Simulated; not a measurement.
# Zr2Cl2, r2SCAN: a self-consistent calculation at fixed positions

Program: an electronic-structure code (development build), plane waves with its own PAW datasets. The cell is a known structure type with other elements put in, at an estimated volume. It was generated, and needn't be a real material.

## Input

Lengths are in Å, energies in eV and positions fractional. Keys for the starting density, mixing and convergence are left out.

```yaml
crystal:
  lattice:
    - [3.390263, 0.0, 0.0]
    - [-1.695132, 2.93606, 0.0]
    - [-1.695132, 0.978687, 9.055606]
  atoms:
    - { symbol: Zr, position: [0.2092, 0.7908, 0.6276] }
    - { symbol: Zr, position: [0.7908, 0.2092, 0.3724] }
    - { symbol: Cl, position: [0.3917, 0.6083, 0.1751] }
    - { symbol: Cl, position: [0.6083, 0.3917, 0.8249] }
kpoints:
  mp_grid: { grid: [6, 6, 2], shift: [0.0, 0.0, 0.5] }
magnetization:
  spin_polarized: false
scf:
  occupations: { method: fermi_dirac }
  lower_state_search: "off"
hamiltonian:
  pseudopotentials: { kind: paw }
  xc: r2scan
basis:
  ecutwfc: 500
```

## Result

- Free energy: -10563.2085 eV per cell, -2640.8021 eV per atom (its zero depends on the PAW datasets)
- Energy extrapolated to zero smearing: -10563.1985 eV per cell
- Valence electrons: 38
- k-points at the start of the run: 21
- Spin: not polarised

Electrons near each atom are the smooth valence density's integral over a sphere (radii in Å: Zr 1.40, Cl 1.28). The spheres may overlap, only waves up to 11 Å⁻¹ are summed, and the values aren't ionic charges.

| Atom | Electrons |
|---|---|
| Zr 1 | 9.99 |
| Zr 2 | 9.99 |
| Cl 3 | 6.30 |
| Cl 4 | 6.30 |

Long-wave Fourier components of the smooth valence density, as its integral over the cell times exp(-iG·r), in electrons:

| h k l | d, Å | Re | Im |
|---|---|---|---|
| 0 0 1 | 9.056 | -9.37 | 0.00 |
| 0 0 2 | 4.528 | -6.29 | 0.00 |
| 0 0 3 | 3.018 | 1.67 | 0.00 |
| 0 1 0 | 2.919 | -2.28 | 0.00 |
| 1 0 0 | 2.919 | -2.28 | 0.00 |
| 1 -1 -1 | 2.919 | -2.28 | 0.00 |
| 0 1 1 | 2.870 | -8.27 | 0.00 |
| 1 0 -1 | 2.870 | -8.27 | 0.00 |
| 1 -1 0 | 2.870 | -8.27 | 0.00 |
| 0 1 -1 | 2.695 | -0.17 | 0.00 |
| 1 0 1 | 2.695 | -0.17 | 0.00 |
| 1 -1 -2 | 2.695 | -0.17 | 0.00 |
| 0 1 2 | 2.583 | 14.5 | 0.00 |
| 1 0 -2 | 2.583 | 14.5 | 0.00 |

This state isn't known to be the ground state.
